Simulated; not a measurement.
# S4Cs2Pd3, PBE: a self-consistent calculation at fixed positions

Program: an electronic-structure code (development build), plane waves with its own PAW datasets. The cell is disordered. It was generated, and needn't be a real material.

## Input

Lengths are in Å, energies in eV and positions fractional. Keys for the starting density, mixing and convergence are left out.

```yaml
crystal:
  lattice:
    - [6.859318, 0.508044, 0.787019]
    - [-0.220771, 5.950285, 0.544561]
    - [-0.180389, -0.168311, 6.098219]
  atoms:
    - { symbol: S, position: [0.355573, 0.129345, 0.284709] }
    - { symbol: S, position: [0.289098, 0.586556, 0.501285] }
    - { symbol: S, position: [0.967383, 0.666802, 0.786456] }
    - { symbol: S, position: [0.239752, 0.468182, 0.939018] }
    - { symbol: Cs, position: [0.947629, 0.884245, 0.26572] }
    - { symbol: Cs, position: [0.546898, 0.937937, 0.8] }
    - { symbol: Pd, position: [0.115475, 0.204273, 0.660408] }
    - { symbol: Pd, position: [0.555665, 0.484852, 0.183002] }
    - { symbol: Pd, position: [0.759432, 0.419324, 0.564382] }
kpoints:
  mp_grid: { grid: [3, 3, 3], shift: [0.5, 0.0, 0.5] }
magnetization:
  spin_polarized: false
scf:
  occupations: { method: fermi_dirac }
  lower_state_search: "off"
hamiltonian:
  pseudopotentials: { kind: paw }
  xc: pbe
basis:
  ecutwfc: 420
```

## Result

- Free energy: -35866.5795 eV per cell, -3985.1755 eV per atom (its zero depends on the PAW datasets)
- Energy extrapolated to zero smearing: -35866.4385 eV per cell
- Valence electrons: 96
- k-points at the start of the run: 14
- Spin: not polarised

Electrons near each atom are the smooth valence density's integral over a sphere (radii in Å: S 1.32, Cs 1.40, Pd 1.40). The spheres may overlap, only waves up to 11 Å⁻¹ are summed, and the values aren't ionic charges.

| Atom | Electrons |
|---|---|
| S 1 | 5.05 |
| S 2 | 4.99 |
| S 3 | 5.12 |
| S 4 | 5.05 |
| Cs 5 | 6.71 |
| Cs 6 | 6.70 |
| Pd 7 | 17.00 |
| Pd 8 | 17.01 |
| Pd 9 | 17.03 |

Long-wave Fourier components of the smooth valence density, as the integral over the cell of the density times exp(-iG·r), in electrons:

| h k l | d, Å | Re | Im |
|---|---|---|---|
| 1 0 0 | 6.894 | -1.32 | 2.32 |
| 0 0 1 | 6.071 | -15.8 | 6.72 |
| 0 1 0 | 5.962 | -22.4 | -15.6 |
| 1 0 1 | 4.747 | -7.03 | 14.2 |
| 1 1 0 | 4.605 | 6.51 | -16.6 |
| 1 -1 0 | 4.419 | 17.1 | -9.69 |
| 0 1 1 | 4.390 | 12.2 | 18.3 |
| 1 0 -1 | 4.386 | -16.2 | -23.6 |
| 0 1 -1 | 4.130 | -5.28 | 5.84 |
| 1 1 1 | 3.860 | 10.5 | -2.66 |
| 1 -1 1 | 3.583 | -6.88 | -7.03 |
| 1 -1 -1 | 3.563 | 17.1 | 17.0 |
| 1 1 -1 | 3.504 | -12.9 | 35.2 |
| 2 0 0 | 3.447 | 1.15 | -13.7 |

This state isn't known to be the ground state.
